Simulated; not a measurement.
# TbRhIn5, PBE: a self-consistent calculation at fixed positions

Program: an electronic-structure code (development build), plane waves with its own PAW datasets. The cell is strained, with displaced atoms. It was generated, and needn't be a real material.

## Input

Lengths are in Å, energies in eV and positions fractional. Keys for the starting density, mixing and convergence are left out.

```yaml
crystal:
  lattice:
    - [4.621052, 0.002985, -0.003437]
    - [0.002985, 4.638255, -0.002887]
    - [-0.005557, -0.004668, 7.572583]
  atoms:
    - { symbol: Tb, position: [0.013674, 0.981282, 0.019195] }
    - { symbol: Rh, position: [0.99854, 0.018813, 0.491684] }
    - { symbol: In, position: [0.537846, 0.51259, 0.987302] }
    - { symbol: In, position: [0.020091, 0.491764, 0.338521] }
    - { symbol: In, position: [0.50462, 0.016191, 0.301873] }
    - { symbol: In, position: [0.985006, 0.496438, 0.677145] }
    - { symbol: In, position: [0.517404, 0.985999, 0.691201] }
kpoints:
  mp_grid: { grid: [4, 4, 3], shift: [0.5, 0.5, 0.0] }
magnetization:
  spin_polarized: true
scf:
  occupations: { method: fermi_dirac }
hamiltonian:
  pseudopotentials: { kind: paw }
  xc: pbe
basis:
  ecutwfc: 420
```

## Result

- Free energy: -44338.0897 eV per cell, -6334.0128 eV per atom (its zero depends on the PAW datasets)
- Energy extrapolated to zero smearing: -44337.9715 eV per cell
- Valence electrons: 101
- k-points at the start of the run: 24
- Spin: collinear
- Total spin moment of the cell: about 5.7 μB

Electrons near each atom are the smooth valence density's integral over a sphere (radii in Å: Tb 1.40, Rh 1.40, In 1.40). The spheres may overlap, only waves up to 11 Å⁻¹ are summed, and the values aren't ionic charges. The spin moments are the program's own, from other spheres that don't overlap.

| Atom | Electrons | Spin moment, μB |
|---|---|---|
| Tb 1 | 16.76 | 5.77 |
| Rh 2 | 16.49 | -0.01 |
| In 3 | 11.47 | -0.02 |
| In 4 | 11.69 | -0.01 |
| In 5 | 11.57 | -0.01 |
| In 6 | 11.61 | -0.01 |
| In 7 | 11.51 | -0.01 |

Long-wave Fourier components of the smooth valence density, as the integral over the cell of the density times exp(-iG·r), in electrons:

| h k l | d, Å | Re | Im |
|---|---|---|---|
| 0 0 1 | 7.573 | -6.28 | -1.60 |
| 0 1 0 | 4.638 | 18.6 | 0.02 |
| 1 0 0 | 4.621 | 19.0 | 2.28 |
| 0 1 -1 | 3.958 | -4.04 | 7.91 |
| 0 1 1 | 3.953 | -7.64 | 0.59 |
| 1 0 -1 | 3.947 | -8.21 | 3.07 |
| 1 0 1 | 3.942 | -13.7 | -1.75 |
| 0 0 2 | 3.786 | 11.3 | -0.17 |
| 1 1 0 | 3.276 | -1.03 | -2.49 |
| 1 -1 0 | 3.272 | -0.81 | -0.43 |
| 1 1 -1 | 3.009 | 18.1 | 0.57 |
| 1 1 1 | 3.004 | 22.5 | -2.74 |
| 1 -1 -1 | 3.003 | 20.7 | -4.18 |
| 1 -1 1 | 3.003 | 19.9 | -7.25 |

This state isn't known to be the ground state. An open f shell has many self-consistent states, and a run often ends in a higher one.
